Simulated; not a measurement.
# F2Sr2O2Pd, r2SCAN with spin-orbit coupling: a self-consistent calculation at fixed positions

Program: an electronic-structure code (development build), plane waves with its own PAW datasets. The cell is a known structure type with other elements put in, at an estimated volume. It was generated, and needn't be a real material.

## Input

Lengths are in Å, energies in eV and positions fractional. Keys for the starting density, mixing and convergence are left out.

```yaml
crystal:
  lattice:
    - [0.0, 4.024843, 0.0]
    - [4.024843, 0.0, 0.0]
    - [2.012421, 2.012421, -6.827931]
  atoms:
    - { symbol: F, position: [0.75, 0.25, 0.5] }
    - { symbol: F, position: [0.25, 0.75, 0.5] }
    - { symbol: Sr, position: [0.3652, 0.3652, 0.2696] }
    - { symbol: Sr, position: [0.6348, 0.6348, 0.7304] }
    - { symbol: O, position: [0.5, 0.0, 0.0] }
    - { symbol: O, position: [0.0, 0.5, 0.0] }
    - { symbol: Pd, position: [0.0, 0.0, 0.0], spin: 1, spin_axis: [0.27205, 0.27205, -0.92303] }
kpoints:
  mp_grid: { grid: [5, 5, 3], shift: [0.5, 0.5, 0.0] }
magnetization:
  noncollinear: true
  spin_orbit: true
scf:
  occupations: { method: fermi_dirac }
hamiltonian:
  pseudopotentials: { kind: paw_fr }
  xc: r2scan
basis:
  ecutwfc: 500
```

## Result

- Free energy: -16845.2509 eV per cell, -2406.4644 eV per atom (its zero depends on the PAW datasets)
- Energy extrapolated to zero smearing: -16845.2186 eV per cell
- Valence electrons: 64
- k-points at the start of the run: 24
- Spin: spinor wavefunctions
- Total spin moment of the cell: about (0.0, 0.0, 0.0) μB

Electrons near each atom are the smooth valence density's integral over a sphere (radii in Å: F 0.96, Sr 1.40, O 0.95, Pd 1.40). The spheres may overlap, only waves up to 11 Å⁻¹ are summed, and the values aren't ionic charges. The spin moments are the program's own, under a smooth weight round each atom that overlaps its neighbours', so an atom can show some of a neighbour's spin and they needn't add up to the total.

| Atom | Electrons | Spin moment (x, y, z), μB |
|---|---|---|
| F 1 | 6.74 | 0.00, 0.00, 0.00 |
| F 2 | 6.74 | 0.00, 0.00, 0.00 |
| Sr 3 | 8.02 | 0.00, 0.00, 0.00 |
| Sr 4 | 8.02 | 0.00, 0.00, 0.00 |
| O 5 | 5.70 | 0.00, 0.00, -0.01 |
| O 6 | 5.70 | 0.00, 0.00, -0.01 |
| Pd 7 | 17.63 | 0.01, 0.01, -0.02 |

Long-wave Fourier components of the smooth valence density, as its integral over the cell times exp(-iG·r), in electrons:

| h k l | d, Å | Re | Im |
|---|---|---|---|
| 0 0 1 | 6.828 | 12.3 | 0.00 |
| 0 1 0 | 3.861 | 5.61 | 0.00 |
| 1 0 0 | 3.861 | 5.61 | 0.00 |
| 0 1 1 | 3.861 | 5.61 | 0.00 |
| 1 0 1 | 3.861 | 5.61 | 0.00 |
| 0 0 2 | 3.414 | 23.8 | 0.00 |
| 0 1 -1 | 3.015 | 19.3 | 0.00 |
| 1 0 -1 | 3.015 | 19.3 | 0.00 |
| 0 1 2 | 3.015 | 19.3 | 0.00 |
| 1 0 2 | 3.015 | 19.3 | 0.00 |
| 1 -1 0 | 2.846 | 0.34 | 0.00 |
| 1 1 1 | 2.846 | 0.34 | 0.00 |
| 1 1 0 | 2.627 | 11.5 | 0.00 |
| 1 -1 1 | 2.627 | 11.5 | 0.00 |

This state isn't known to be the ground state.
